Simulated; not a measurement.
# MoK3O8, PBEsol: a self-consistent calculation at fixed positions

Program: an electronic-structure code (development build), plane waves with its own PAW datasets. The cell is a known structure type with other elements put in, at an estimated volume. It was generated, and needn't be a real material.

## Input

Lengths are in Å, energies in eV and positions fractional. Keys for the starting density, mixing and convergence are left out.

```yaml
crystal:
  lattice:
    - [-3.3979954, 3.3979954, 3.84449674]
    - [3.3979954, -3.3979954, 3.84449674]
    - [3.3979954, 3.3979954, -3.84449674]
  atoms:
    - { symbol: Mo, position: [0.0, 0.0, 0.0] }
    - { symbol: K, position: [0.5, 0.5, 0.0] }
    - { symbol: K, position: [0.75, 0.25, 0.5] }
    - { symbol: K, position: [0.25, 0.75, 0.5] }
    - { symbol: O, position: [0.31733, 0.31733, 0.26966] }
    - { symbol: O, position: [0.68267, 0.95233, 0.0] }
    - { symbol: O, position: [0.04767, 0.04767, 0.73034] }
    - { symbol: O, position: [0.95233, 0.68267, 0.0] }
    - { symbol: O, position: [0.21971, 0.21971, 0.41322] }
    - { symbol: O, position: [0.78029, 0.19351, 0.0] }
    - { symbol: O, position: [0.80649, 0.80649, 0.58678] }
    - { symbol: O, position: [0.19351, 0.78029, 0.0] }
kpoints:
  mp_grid: { grid: [4, 4, 4], shift: [0.5, 0.5, 0.5] }
magnetization:
  spin_polarized: false
scf:
  occupations: { method: fermi_dirac }
  lower_state_search: "off"
hamiltonian:
  pseudopotentials: { kind: paw }
  xc: pbesol
basis:
  ecutwfc: 420
```

## Result

- Free energy: -13925.9999 eV per cell, -1160.5000 eV per atom (its zero depends on the PAW datasets)
- Energy extrapolated to zero smearing: -13925.9359 eV per cell
- Valence electrons: 89
- k-points at the start of the run: 11
- Spin: not polarised

Electrons near each atom are the smooth valence density's integral over a sphere (radii in Å: Mo 1.40, K 1.40, O 0.95). The spheres may overlap, only waves up to 11 Å⁻¹ are summed, and the values aren't ionic charges.

| Atom | Electrons |
|---|---|
| Mo 1 | 14.26 |
| K 2 | 7.84 |
| K 3 | 7.85 |
| K 4 | 7.85 |
| O 5 | 5.74 |
| O 6 | 5.74 |
| O 7 | 5.74 |
| O 8 | 5.74 |
| O 9 | 5.68 |
| O 10 | 5.68 |
| O 11 | 5.68 |
| O 12 | 5.68 |

Long-wave Fourier components of the smooth valence density, as its integral over the cell times exp(-iG·r), in electrons:

| h k l | d, Å | Re | Im |
|---|---|---|---|
| 1 0 -1 | 5.092 | 15.6 | 0.00 |
| 0 1 0 | 5.092 | 15.6 | 0.00 |
| 0 1 -1 | 5.092 | 15.6 | 0.00 |
| 1 0 0 | 5.092 | 15.6 | 0.00 |
| 1 -1 0 | 4.806 | 14.6 | 0.00 |
| 0 0 1 | 4.806 | 14.6 | 0.00 |
| 1 1 -1 | 3.845 | 9.70 | 0.00 |
| 1 -1 -1 | 3.398 | 6.88 | 0.00 |
| 1 -1 1 | 3.398 | 6.88 | 0.00 |
| 0 2 -1 | 3.002 | 18.9 | -9.74 |
| 1 1 0 | 3.002 | 18.9 | 9.74 |
| 1 1 -2 | 3.002 | 18.9 | 9.74 |
| 2 0 -1 | 3.002 | 18.9 | -9.74 |
| 1 0 -2 | 2.826 | -2.00 | 12.0 |

This state isn't known to be the ground state.
